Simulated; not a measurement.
# Ir3Lu4Ge4, PBE: a self-consistent calculation at fixed positions

Program: an electronic-structure code (development build), plane waves with its own PAW datasets. The cell is a crystal's, with a point defect. It was generated, and needn't be a real material.

## Input

Lengths are in Å, energies in eV and positions fractional. Keys for the starting density, mixing and convergence are left out.

```yaml
crystal:
  lattice:
    - [6.664413, -0.076223, 0.22612]
    - [-0.047935, 3.96777, -0.015853]
    - [0.255329, -0.028464, 7.509349]
  atoms:
    - { symbol: Ir, position: [0.32924, 0.247482, 0.442706] }
    - { symbol: Ir, position: [0.157109, 0.756424, 0.950243] }
    - { symbol: Ir, position: [0.670933, 0.736973, 0.567296] }
    - { symbol: Lu, position: [0.998531, 0.235506, 0.695652] }
    - { symbol: Lu, position: [0.513866, 0.763541, 0.190942] }
    - { symbol: Lu, position: [0.485967, 0.251502, 0.809203] }
    - { symbol: Lu, position: [0.007835, 0.741022, 0.301583] }
    - { symbol: Ge, position: [0.200116, 0.260776, 0.117647] }
    - { symbol: Ge, position: [0.291743, 0.759162, 0.625991] }
    - { symbol: Ge, position: [0.716062, 0.260546, 0.384815] }
    - { symbol: Ge, position: [0.785789, 0.749287, 0.902073] }
kpoints:
  mp_grid: { grid: [3, 5, 3], shift: [0.0, 0.0, 0.0] }
magnetization:
  spin_polarized: false
scf:
  occupations: { method: fermi_dirac }
  lower_state_search: "off"
hamiltonian:
  pseudopotentials: { kind: paw }
  xc: pbe
basis:
  ecutwfc: 420
```

## Result

- Free energy: -111922.6145 eV per cell, -10174.7831 eV per atom (its zero depends on the PAW datasets)
- Energy extrapolated to zero smearing: -111922.5132 eV per cell
- Valence electrons: 207
- k-points at the start of the run: 23
- Spin: not polarised

Electrons near each atom are the smooth valence density's integral over a sphere (radii in Å: Ir 1.40, Lu 1.40, Ge 1.40). The spheres may overlap, only waves up to 11 Å⁻¹ are summed, and the values aren't ionic charges.

| Atom | Electrons |
|---|---|
| Ir 1 | 16.23 |
| Ir 2 | 16.32 |
| Ir 3 | 16.22 |
| Lu 4 | 23.05 |
| Lu 5 | 23.00 |
| Lu 6 | 23.03 |
| Lu 7 | 23.12 |
| Ge 8 | 13.56 |
| Ge 9 | 13.63 |
| Ge 10 | 13.49 |
| Ge 11 | 13.19 |

Long-wave Fourier components of the smooth valence density, as its integral over the cell times exp(-iG·r), in electrons:

| h k l | d, Å | Re | Im |
|---|---|---|---|
| 0 0 1 | 7.496 | -10.8 | 4.95 |
| 1 0 0 | 6.652 | -5.14 | -13.1 |
| 1 0 1 | 5.152 | -2.74 | -9.74 |
| 1 0 -1 | 4.816 | 0.97 | -10.2 |
| 0 1 0 | 3.967 | 0.96 | 12.3 |
| 0 0 2 | 3.748 | -26.2 | 4.81 |
| 0 1 -1 | 3.516 | -29.2 | 10.8 |
| 0 1 1 | 3.497 | 31.0 | 14.8 |
| 1 -1 0 | 3.442 | 12.0 | -6.66 |
| 1 1 0 | 3.373 | -12.6 | 3.03 |
| 1 0 2 | 3.364 | -20.9 | -0.91 |
| 2 0 0 | 3.326 | 20.1 | -12.1 |
| 1 -1 1 | 3.178 | 2.57 | -1.89 |
| 1 0 -2 | 3.175 | 13.8 | -6.38 |

This state isn't known to be the ground state.
